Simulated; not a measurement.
# Fe4Si2, PBE0: a self-consistent calculation at fixed positions

Program: an electronic-structure code (development build), plane waves with its own PAW datasets. The cell is strained, with displaced atoms. It was generated, and needn't be a real material.

## Input

Lengths are in Å, energies in eV and positions fractional. Keys for the starting density, mixing and convergence are left out.

```yaml
crystal:
  lattice:
    - [1.952787, 3.488988, -0.008658]
    - [-2.086197, 3.566013, -0.015549]
    - [0.008648, -0.017539, 5.22878]
  atoms:
    - { symbol: Fe, position: [0.024136, 0.98172, 0.971072] }
    - { symbol: Fe, position: [0.019041, 0.992286, 0.47904] }
    - { symbol: Fe, position: [0.332736, 0.387111, 0.792519] }
    - { symbol: Fe, position: [0.674335, 0.727858, 0.22169] }
    - { symbol: Si, position: [0.261538, 0.396896, 0.276853] }
    - { symbol: Si, position: [0.658049, 0.621887, 0.68787] }
kpoints:
  mp_grid: { grid: [3, 3, 2], shift: [0, 0, 0] }
magnetization:
  spin_polarized: false
scf:
  occupations: { method: fermi_dirac }
hamiltonian:
  pseudopotentials: { kind: paw }
  xc: pbe0
basis:
  ecutwfc: 420
```

## Result

The hybrid ran on the mesh above. Its free energy and density were then corrected to a 5×5×4 mesh, by adding the change that a PBE run showed between the two meshes.

- Free energy: -19183.0370 eV per cell, -3197.1728 eV per atom (its zero depends on the PAW datasets)
- Valence electrons: 72
- k-points at the start of the run: 10
- Spin: not polarised

Electrons near each atom are the smooth valence density's integral over a sphere (radii in Å: Fe 1.40, Si 1.40). The spheres may overlap, only waves up to 11 Å⁻¹ are summed, and the values aren't ionic charges.

| Atom | Electrons |
|---|---|
| Fe 1 | 15.80 |
| Fe 2 | 15.99 |
| Fe 3 | 16.19 |
| Fe 4 | 16.18 |
| Si 5 | 3.85 |
| Si 6 | 3.81 |

Long-wave Fourier components of the smooth valence density, as its integral over the cell times exp(-iG·r), in electrons:

| h k l | d, Å | Re | Im |
|---|---|---|---|
| 0 0 1 | 5.229 | 4.62 | 0.24 |
| 0 1 0 | 3.562 | 11.2 | 6.52 |
| 1 1 0 | 3.526 | 11.2 | 3.53 |
| 1 0 0 | 3.447 | 11.8 | -3.32 |
| 0 1 -1 | 2.952 | -19.2 | 6.74 |
| 0 1 1 | 2.935 | 14.5 | -5.56 |
| 1 1 -1 | 2.932 | 13.4 | -5.68 |
| 1 1 1 | 2.914 | -17.6 | 10.5 |
| 1 0 -1 | 2.879 | -20.1 | -1.00 |
| 1 0 1 | 2.877 | 15.4 | -1.57 |
| 0 0 2 | 2.614 | -0.14 | 7.97 |
| 0 1 -2 | 2.114 | 18.4 | -4.41 |
| 1 1 -2 | 2.107 | 30.8 | -10.6 |
| 0 1 2 | 2.101 | 29.1 | 0.64 |

This state isn't known to be the ground state.
